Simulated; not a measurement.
# W3Au, revPBE: a self-consistent calculation at fixed positions

Program: an electronic-structure code (development build), plane waves with its own PAW datasets. The cell is a known structure type with other elements put in, at an estimated volume. It was generated, and needn't be a real material.

## Input

Lengths are in Å, energies in eV and positions fractional. Keys for the starting density, mixing and convergence are left out.

```yaml
crystal:
  lattice:
    - [4.28530945, 0.0, 0.0]
    - [0.0, 4.28530945, 0.0]
    - [0.0, 0.0, 4.28530945]
  atoms:
    - { symbol: W, position: [0.0, 0.5, 0.5] }
    - { symbol: W, position: [0.5, 0.0, 0.5] }
    - { symbol: W, position: [0.5, 0.5, 0.0] }
    - { symbol: Au, position: [0.0, 0.0, 0.0] }
kpoints:
  mp_grid: { grid: [4, 4, 4], shift: [0.0, 0.0, 0.0] }
magnetization:
  spin_polarized: false
scf:
  occupations: { method: fermi_dirac, width: 0.0203 }
  lower_state_search: "off"
hamiltonian:
  pseudopotentials: { kind: paw }
  xc: revpbe
basis:
  ecutwfc: 420
```

## Result

- Free energy: -44338.2542 eV per cell, -11084.5636 eV per atom (its zero depends on the PAW datasets)
- Energy extrapolated to zero smearing: -44338.2521 eV per cell
- Valence electrons: 61
- k-points at the start of the run: 10
- Spin: not polarised

Electrons near each atom are the smooth valence density's integral over a sphere (radii in Å: W 1.40, Au 1.40). The spheres may overlap, only waves up to 11 Å⁻¹ are summed, and the values aren't ionic charges.

| Atom | Electrons |
|---|---|
| W 1 | 12.06 |
| W 2 | 12.06 |
| W 3 | 12.06 |
| Au 4 | 17.86 |

Long-wave Fourier components of the smooth valence density, as its integral over the cell times exp(-iG·r), in electrons:

| h k l | d, Å | Re | Im |
|---|---|---|---|
| 0 0 1 | 4.285 | 4.82 | 0.00 |
| 0 1 0 | 4.285 | 4.82 | 0.00 |
| 1 0 0 | 4.285 | 4.82 | 0.00 |
| 0 1 1 | 3.030 | 4.48 | 0.00 |
| 0 1 -1 | 3.030 | 4.48 | 0.00 |
| 1 0 1 | 3.030 | 4.48 | 0.00 |
| 1 0 -1 | 3.030 | 4.48 | 0.00 |
| 1 1 0 | 3.030 | 4.48 | 0.00 |
| 1 -1 0 | 3.030 | 4.48 | 0.00 |
| 1 1 1 | 2.474 | 26.3 | 0.00 |
| 1 1 -1 | 2.474 | 26.3 | 0.00 |
| 1 -1 1 | 2.474 | 26.3 | 0.00 |
| 1 -1 -1 | 2.474 | 26.3 | 0.00 |
| 0 0 2 | 2.143 | 21.0 | 0.00 |

This state isn't known to be the ground state.
